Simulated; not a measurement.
# Ru2ZnTe4, r2SCAN: a self-consistent calculation at fixed positions

Program: an electronic-structure code (development build), plane waves with its own PAW datasets. The cell is a known structure type with other elements put in, at an estimated volume. It was generated, and needn't be a real material.

## Input

Lengths are in Å, energies in eV and positions fractional. Keys for the starting density, mixing and convergence are left out.

```yaml
crystal:
  lattice:
    - [0.0, 5.919761, 0.0]
    - [5.919761, 0.0, 0.0]
    - [2.959881, 2.959881, -6.02883]
  atoms:
    - { symbol: Ru, position: [0.5, 0.5, 0.0] }
    - { symbol: Zn, position: [0.0, 0.0, 0.0] }
    - { symbol: Ru, position: [0.75, 0.25, 0.5] }
    - { symbol: Te, position: [0.375, 0.375, 0.75] }
    - { symbol: Te, position: [0.625, 0.125, 0.25] }
    - { symbol: Te, position: [0.875, 0.875, 0.75] }
    - { symbol: Te, position: [0.125, 0.625, 0.25] }
kpoints:
  mp_grid: { grid: [4, 4, 3], shift: [0.5, 0.5, 0.5] }
magnetization:
  spin_polarized: false
scf:
  occupations: { method: fermi_dirac }
  lower_state_search: "off"
hamiltonian:
  pseudopotentials: { kind: paw }
  xc: r2scan
basis:
  ecutwfc: 500
```

## Result

- Free energy: -43085.6872 eV per cell, -6155.0982 eV per atom (its zero depends on the PAW datasets)
- Energy extrapolated to zero smearing: -43085.5948 eV per cell
- Valence electrons: 108
- k-points at the start of the run: 24
- Spin: not polarised

Electrons near each atom are the smooth valence density's integral over a sphere (radii in Å: Ru 1.40, Zn 1.40, Te 1.40). The spheres may overlap, only waves up to 11 Å⁻¹ are summed, and the values aren't ionic charges.

| Atom | Electrons |
|---|---|
| Ru 1 | 15.12 |
| Zn 2 | 11.41 |
| Ru 3 | 15.13 |
| Te 4 | 14.19 |
| Te 5 | 14.19 |
| Te 6 | 14.19 |
| Te 7 | 14.19 |

Long-wave Fourier components of the smooth valence density, as its integral over the cell times exp(-iG·r), in electrons:

| h k l | d, Å | Re | Im |
|---|---|---|---|
| 0 0 1 | 6.029 | 10.7 | 0.00 |
| 0 1 0 | 5.314 | -2.99 | -13.4 |
| 0 1 1 | 5.314 | -2.99 | 13.4 |
| 1 0 0 | 5.314 | -2.99 | 13.4 |
| 1 0 1 | 5.314 | -2.99 | -13.4 |
| 1 1 1 | 4.186 | 9.70 | 0.00 |
| 1 -1 0 | 4.186 | 9.70 | 0.00 |
| 1 1 2 | 3.438 | 30.6 | -41.7 |
| 1 1 0 | 3.438 | 30.6 | 41.7 |
| 1 -1 1 | 3.438 | 30.6 | 41.7 |
| 1 -1 -1 | 3.438 | 30.6 | -41.7 |
| 0 1 2 | 3.325 | -1.60 | -10.4 |
| 1 0 2 | 3.325 | -1.60 | 10.4 |
| 0 1 -1 | 3.325 | -1.60 | 10.4 |

This state isn't known to be the ground state.
